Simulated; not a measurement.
# Sb2Be2Ca2, a composed functional: a self-consistent calculation at fixed positions

Program: an electronic-structure code (development build), plane waves with its own PAW datasets. The cell is a known structure type with other elements put in, at an estimated volume, with no exact symmetry. It was generated, and needn't be a real material.

## Input

Lengths are in Å, energies in eV and positions fractional. Keys for the starting density, mixing and convergence are left out.

```yaml
crystal:
  lattice:
    - [4.33392159, -0.0961903, 0.03377835]
    - [-2.25026367, 3.78046088, -0.02146819]
    - [0.07596775, -0.01189262, 9.94303655]
  atoms:
    - { symbol: Sb, position: [0.243563, 0.633099, 0.258166] }
    - { symbol: Sb, position: [0.717693, 0.37489, 0.732861] }
    - { symbol: Be, position: [0.246033, 0.619954, 0.713375] }
    - { symbol: Be, position: [0.673188, 0.2831, 0.254378] }
    - { symbol: Ca, position: [0.01292, 0.05328, 0.02518] }
    - { symbol: Ca, position: [0.049645, 0.065225, 0.483563] }
kpoints:
  mp_grid: { grid: [5, 5, 2], shift: [0.5, 0.0, 0.0] }
magnetization:
  spin_polarized: false
scf:
  occupations: { method: fermi_dirac }
  lower_state_search: "off"
hamiltonian:
  pseudopotentials: { kind: paw }
  xc:
    exchange: { pbe: { weight: 1.0, kappa: 1.183, mu: 0.1815 } }
    correlation: pbesol
basis:
  ecutwfc: 420
```

## Result

- Free energy: -16738.7598 eV per cell, -2789.7933 eV per atom (its zero depends on the PAW datasets)
- Energy extrapolated to zero smearing: -16738.7068 eV per cell
- Valence electrons: 54
- k-points at the start of the run: 26
- Spin: not polarised

Electrons near each atom are the smooth valence density's integral over a sphere (radii in Å: Sb 1.40, Be 1.31, Ca 1.40). The spheres may overlap, only waves up to 11 Å⁻¹ are summed, and the values aren't ionic charges.

| Atom | Electrons |
|---|---|
| Sb 1 | 13.34 |
| Sb 2 | 13.32 |
| Be 3 | 2.06 |
| Be 4 | 1.94 |
| Ca 5 | 8.32 |
| Ca 6 | 8.38 |

Long-wave Fourier components of the smooth valence density, as its integral over the cell times exp(-iG·r), in electrons:

| h k l | d, Å | Re | Im |
|---|---|---|---|
| 0 0 1 | 9.942 | -2.80 | -2.52 |
| 0 0 2 | 4.971 | -11.5 | -2.70 |
| 1 -1 0 | 3.820 | -2.48 | 0.27 |
| 0 1 0 | 3.730 | -3.21 | -4.73 |
| 1 0 0 | 3.675 | 10.5 | -2.80 |
| 1 -1 1 | 3.583 | 15.1 | 2.06 |
| 1 -1 -1 | 3.548 | -13.2 | 0.70 |
| 0 1 -1 | 3.494 | -11.2 | 2.93 |
| 0 1 1 | 3.490 | 13.9 | -1.52 |
| 1 0 1 | 3.460 | -18.1 | -2.50 |
| 1 0 -1 | 3.433 | 18.7 | 4.61 |
| 0 0 3 | 3.314 | 4.58 | -4.18 |
| 1 -1 2 | 3.050 | 21.6 | 3.48 |
| 1 -1 -2 | 3.008 | 24.6 | 3.51 |

This state isn't known to be the ground state.
